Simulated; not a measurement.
# O10La3Re2, PBE: a self-consistent calculation at fixed positions

Program: an electronic-structure code (development build), plane waves with its own PAW datasets. The cell is a slab in vacuum. It was generated, and needn't be a real material.

## Input

Lengths are in Å, energies in eV and positions fractional. Keys for the starting density, mixing and convergence are left out.

```yaml
crystal:
  lattice:
    - [7.336618, 0.0, 0.0]
    - [1.891871, -5.374904, 0.0]
    - [0.0, 0.0, 21.22860521]
  atoms:
    - { symbol: O, position: [0.555845, 0.733617, 0.41151554] }
    - { symbol: O, position: [0.749456, 0.243517, 0.58403998] }
    - { symbol: O, position: [0.82124, 0.870692, 0.47813439] }
    - { symbol: O, position: [0.465446, 0.078742, 0.51000582] }
    - { symbol: La, position: [0.746814, 0.60791, 0.55717278] }
    - { symbol: La, position: [0.580787, 0.22481, 0.42551892] }
    - { symbol: O, position: [0.05559, 0.81095, 0.59598345] }
    - { symbol: O, position: [0.436709, 0.512084, 0.53271726] }
    - { symbol: O, position: [0.249009, 0.132076, 0.40427699] }
    - { symbol: O, position: [0.899226, 0.390934, 0.45873377] }
    - { symbol: La, position: [0.132774, 0.986631, 0.49948944] }
    - { symbol: Re, position: [0.869157, 0.632942, 0.40401655] }
    - { symbol: Re, position: [0.438219, 0.26444, 0.59500122] }
    - { symbol: O, position: [0.116229, 0.625713, 0.40983332] }
    - { symbol: O, position: [0.155375, 0.281324, 0.57659697] }
kpoints:
  mp_grid: { grid: [3, 4, 1], shift: [0.5, 0.5, 0.0] }
magnetization:
  spin_polarized: false
scf:
  occupations: { method: fermi_dirac }
hamiltonian:
  pseudopotentials: { kind: paw }
  xc: pbe
basis:
  ecutwfc: 420
efield:
  axis: 3
  dipole_correction: true
```

## Result

- Free energy: -46155.4421 eV per cell, -3077.0295 eV per atom (its zero depends on the PAW datasets)
- Energy extrapolated to zero smearing: -46155.1730 eV per cell
- Valence electrons: 123
- k-points at the start of the run: 6
- Spin: not polarised

Electrons near each atom are the smooth valence density's integral over a sphere (radii in Å: O 0.95, La 1.40, Re 1.40). The spheres may overlap, only waves up to 11 Å⁻¹ are summed, and the values aren't ionic charges.

| Atom | Electrons |
|---|---|
| O 1 | 5.44 |
| O 2 | 5.55 |
| O 3 | 5.65 |
| O 4 | 5.60 |
| La 5 | 8.26 |
| La 6 | 8.15 |
| O 7 | 5.36 |
| O 8 | 5.60 |
| O 9 | 5.41 |
| O 10 | 5.80 |
| La 11 | 8.17 |
| Re 12 | 14.32 |
| Re 13 | 13.43 |
| O 14 | 5.61 |
| O 15 | 5.51 |

Long-wave Fourier components of the smooth valence density, as the integral over the cell of the density times exp(-iG·r), in electrons:

| h k l | d, Å | Re | Im |
|---|---|---|---|
| 0 0 1 | 21.229 | -109 | -2.49 |
| 0 0 2 | 10.614 | 71.2 | 3.59 |
| 0 0 3 | 7.076 | -24.9 | -2.73 |
| 1 0 0 | 6.920 | -1.07 | 7.14 |
| 1 0 1 | 6.580 | 6.02 | -12.5 |
| 1 0 -1 | 6.580 | -3.87 | -0.71 |
| 1 0 2 | 5.797 | -9.26 | 15.0 |
| 1 0 -2 | 5.797 | 7.09 | -4.60 |
| 0 1 0 | 5.375 | -6.55 | -7.14 |
| 0 0 4 | 5.307 | -14.5 | 0.41 |
| 0 1 1 | 5.210 | 16.3 | 8.47 |
| 0 1 -1 | 5.210 | -6.74 | 4.19 |
| 1 1 0 | 5.154 | -16.7 | 8.90 |
| 1 1 1 | 5.009 | 7.84 | 2.47 |

This state isn't known to be the ground state.
